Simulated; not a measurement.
# F6NaMnCs2, a composed functional: a self-consistent calculation at fixed positions

Program: an electronic-structure code (development build), plane waves with its own PAW datasets. The cell is strained, with displaced atoms. It was generated, and needn't be a real material.

## Input

Lengths are in Å, energies in eV and positions fractional. Keys for the starting density, mixing and convergence are left out.

```yaml
crystal:
  lattice:
    - [0.068201, 4.519663, 4.373298]
    - [4.490857, 0.107358, 4.334141]
    - [4.59671, 4.586359, 0.001506]
  atoms:
    - { symbol: F, position: [0.753842, 0.212898, 0.231446] }
    - { symbol: F, position: [0.207997, 0.780072, 0.236856] }
    - { symbol: F, position: [0.213889, 0.81222, 0.775242] }
    - { symbol: F, position: [0.776571, 0.253571, 0.759543] }
    - { symbol: F, position: [0.191332, 0.227244, 0.778894] }
    - { symbol: F, position: [0.769317, 0.763802, 0.20035] }
    - { symbol: Na, position: [0.514849, 0.504303, 0.504169] }
    - { symbol: Mn, position: [0.995979, 0.011035, 0.992921] }
    - { symbol: Cs, position: [0.261645, 0.258696, 0.222245] }
    - { symbol: Cs, position: [0.774428, 0.733446, 0.74353] }
kpoints:
  mp_grid: { grid: [4, 4, 4], shift: [0.0, 0.5, 0.5] }
magnetization:
  spin_polarized: false
scf:
  occupations: { method: fermi_dirac, width: 0.0155 }
  lower_state_search: "off"
hamiltonian:
  pseudopotentials: { kind: paw }
  xc: { exchange: pbe, correlation: lda }
basis:
  ecutwfc: 420
```

## Result

- Free energy: -21806.7445 eV per cell, -2180.6744 eV per atom (its zero depends on the PAW datasets)
- Energy extrapolated to zero smearing: -21806.7192 eV per cell
- Valence electrons: 84
- k-points at the start of the run: 32
- Spin: not polarised

Electrons near each atom are the smooth valence density's integral over a sphere (radii in Å: F 0.96, Na 1.40, Mn 1.40, Cs 1.40). The spheres may overlap, only waves up to 11 Å⁻¹ are summed, and the values aren't ionic charges.

| Atom | Electrons |
|---|---|
| F 1 | 6.70 |
| F 2 | 6.69 |
| F 3 | 6.72 |
| F 4 | 6.70 |
| F 5 | 6.75 |
| F 6 | 6.70 |
| Na 7 | 8.23 |
| Mn 8 | 15.09 |
| Cs 9 | 6.72 |
| Cs 10 | 6.73 |

Long-wave Fourier components of the smooth valence density, as its integral over the cell times exp(-iG·r), in electrons:

| h k l | d, Å | Re | Im |
|---|---|---|---|
| 1 1 1 | 5.206 | 13.0 | 1.37 |
| 0 0 1 | 5.204 | 11.7 | 0.94 |
| 1 0 0 | 5.106 | 13.0 | 1.78 |
| 0 1 0 | 5.045 | 10.5 | -1.03 |
| 0 1 1 | 4.507 | 23.1 | -0.96 |
| 1 0 1 | 4.497 | 22.1 | 2.70 |
| 1 1 0 | 4.353 | 22.5 | -2.77 |
| 1 1 2 | 3.247 | 13.8 | 3.95 |
| 1 0 -1 | 3.145 | 14.1 | -3.62 |
| 2 1 1 | 3.142 | 14.3 | -4.41 |
| 1 -1 0 | 3.123 | 13.9 | -2.79 |
| 1 2 1 | 3.117 | 14.9 | -5.29 |
| 0 1 -1 | 3.113 | 13.0 | -0.68 |
| 0 1 2 | 2.742 | 1.70 | 1.88 |

This state isn't known to be the ground state.
